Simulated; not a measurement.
# Mo4Pt8, PBE: a self-consistent calculation at fixed positions

Program: an electronic-structure code (development build), plane waves with its own PAW datasets. The cell is strained, with displaced atoms. It was generated, and needn't be a real material.

## Input

Lengths are in Å, energies in eV and positions fractional. Keys for the starting density, mixing and convergence are left out.

```yaml
crystal:
  lattice:
    - [-1.357059, 4.263273, 2.058168]
    - [2.843201, 0.087608, 4.022596]
    - [7.100319, 4.299715, -1.913733]
  atoms:
    - { symbol: Mo, position: [0.011588, 0.009983, 0.005214] }
    - { symbol: Mo, position: [0.461042, 0.514021, 0.507571] }
    - { symbol: Mo, position: [0.254862, 0.726236, 0.769095] }
    - { symbol: Mo, position: [0.741843, 0.242256, 0.250787] }
    - { symbol: Pt, position: [0.264377, 0.076206, 0.418283] }
    - { symbol: Pt, position: [0.779649, 0.585848, 0.936737] }
    - { symbol: Pt, position: [0.05642, 0.308184, 0.674518] }
    - { symbol: Pt, position: [0.534509, 0.798046, 0.167436] }
    - { symbol: Pt, position: [0.449872, 0.161266, 0.828907] }
    - { symbol: Pt, position: [0.967742, 0.644942, 0.33612] }
    - { symbol: Pt, position: [0.200135, 0.411017, 0.091329] }
    - { symbol: Pt, position: [0.7449, 0.932072, 0.578438] }
kpoints:
  mp_grid: { grid: [4, 4, 3], shift: [0.0, 0.5, 0.0] }
magnetization:
  spin_polarized: false
scf:
  occupations: { method: fermi_dirac }
  lower_state_search: "off"
hamiltonian:
  pseudopotentials: { kind: paw }
  xc: pbe
basis:
  ecutwfc: 420
```

## Result

- Free energy: -120009.5033 eV per cell, -10000.7919 eV per atom (its zero depends on the PAW datasets)
- Energy extrapolated to zero smearing: -120009.3708 eV per cell
- Valence electrons: 200
- k-points at the start of the run: 24
- Spin: not polarised

Electrons near each atom are the smooth valence density's integral over a sphere (radii in Å: Mo 1.40, Pt 1.40). The spheres may overlap, only waves up to 11 Å⁻¹ are summed, and the values aren't ionic charges.

| Atom | Electrons |
|---|---|
| Mo 1 | 12.69 |
| Mo 2 | 12.65 |
| Mo 3 | 12.66 |
| Mo 4 | 12.68 |
| Pt 5 | 17.08 |
| Pt 6 | 17.21 |
| Pt 7 | 17.29 |
| Pt 8 | 17.15 |
| Pt 9 | 17.29 |
| Pt 10 | 17.11 |
| Pt 11 | 17.24 |
| Pt 12 | 16.97 |

Long-wave Fourier components of the smooth valence density, as its integral over the cell times exp(-iG·r), in electrons:

| h k l | d, Å | Re | Im |
|---|---|---|---|
| 0 0 1 | 8.095 | 1.62 | -2.07 |
| 1 0 0 | 4.820 | 4.69 | -6.42 |
| 0 1 1 | 4.636 | -0.52 | 6.67 |
| 0 1 0 | 4.620 | -1.78 | -1.27 |
| 1 0 1 | 4.248 | 9.20 | 0.52 |
| 0 0 2 | 4.048 | 1.19 | -0.90 |
| 1 0 -1 | 4.042 | -5.94 | 3.28 |
| 1 1 1 | 3.748 | -6.97 | -6.27 |
| 1 1 0 | 3.665 | -28.1 | -2.59 |
| 0 1 2 | 3.611 | -0.64 | 5.28 |
| 0 1 -1 | 3.587 | -18.9 | -2.56 |
| 1 0 2 | 3.190 | 6.03 | 2.54 |
| 1 1 2 | 3.187 | 2.51 | -3.08 |
| 1 -1 0 | 3.081 | 6.08 | 5.63 |

This state isn't known to be the ground state.
